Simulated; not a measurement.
# ZrOs, PBE: a self-consistent calculation at fixed positions

Program: an electronic-structure code (development build), plane waves with its own PAW datasets. The cell is strained, with displaced atoms. It was generated, and needn't be a real material.

## Input

Lengths are in Å, energies in eV and positions fractional. Keys for the starting density, mixing and convergence are left out.

```yaml
crystal:
  lattice:
    - [3.32468, 0.124161, -0.008169]
    - [0.124161, 3.222023, 0.011089]
    - [-0.008169, 0.011089, 3.433121]
  atoms:
    - { symbol: Zr, position: [0.515454, 0.456581, 0.568436] }
    - { symbol: Os, position: [0.01158, 0.110437, 0.997667] }
kpoints:
  mp_grid: { grid: [5, 6, 5], shift: [0.0, 0.5, 0.5] }
magnetization:
  spin_polarized: false
scf:
  occupations: { method: fermi_dirac }
  lower_state_search: "off"
hamiltonian:
  pseudopotentials: { kind: paw }
  xc: pbe
basis:
  ecutwfc: 420
```

## Result

- Free energy: -15568.4054 eV per cell, -7784.2027 eV per atom (its zero depends on the PAW datasets)
- Energy extrapolated to zero smearing: -15568.3925 eV per cell
- Valence electrons: 28
- k-points at the start of the run: 75
- Spin: not polarised

Electrons near each atom are the smooth valence density's integral over a sphere (radii in Å: Zr 1.40, Os 1.40). The spheres may overlap, only waves up to 11 Å⁻¹ are summed, and the values aren't ionic charges.

| Atom | Electrons |
|---|---|
| Zr 1 | 10.43 |
| Os 2 | 15.00 |

Long-wave Fourier components of the smooth valence density, as its integral over the cell times exp(-iG·r), in electrons:

| h k l | d, Å | Re | Im |
|---|---|---|---|
| 0 0 1 | 3.433 | 4.14 | 3.09 |
| 1 0 0 | 3.317 | 3.43 | -0.07 |
| 0 1 0 | 3.215 | 1.24 | -8.06 |
| 1 1 0 | 2.401 | 9.28 | -4.02 |
| 1 0 -1 | 2.392 | 10.9 | 0.81 |
| 1 0 1 | 2.379 | 10.5 | -2.51 |
| 0 1 1 | 2.355 | 9.47 | -4.87 |
| 0 1 -1 | 2.339 | 8.15 | -1.64 |
| 1 -1 0 | 2.226 | 8.54 | 2.18 |
| 1 1 1 | 1.969 | 0.60 | -2.58 |
| 1 1 -1 | 1.966 | 0.92 | -5.18 |
| 1 -1 -1 | 1.875 | 0.88 | 2.37 |
| 1 -1 1 | 1.861 | 1.59 | 4.48 |
| 0 0 2 | 1.716 | 5.05 | -1.54 |

This state isn't known to be the ground state.
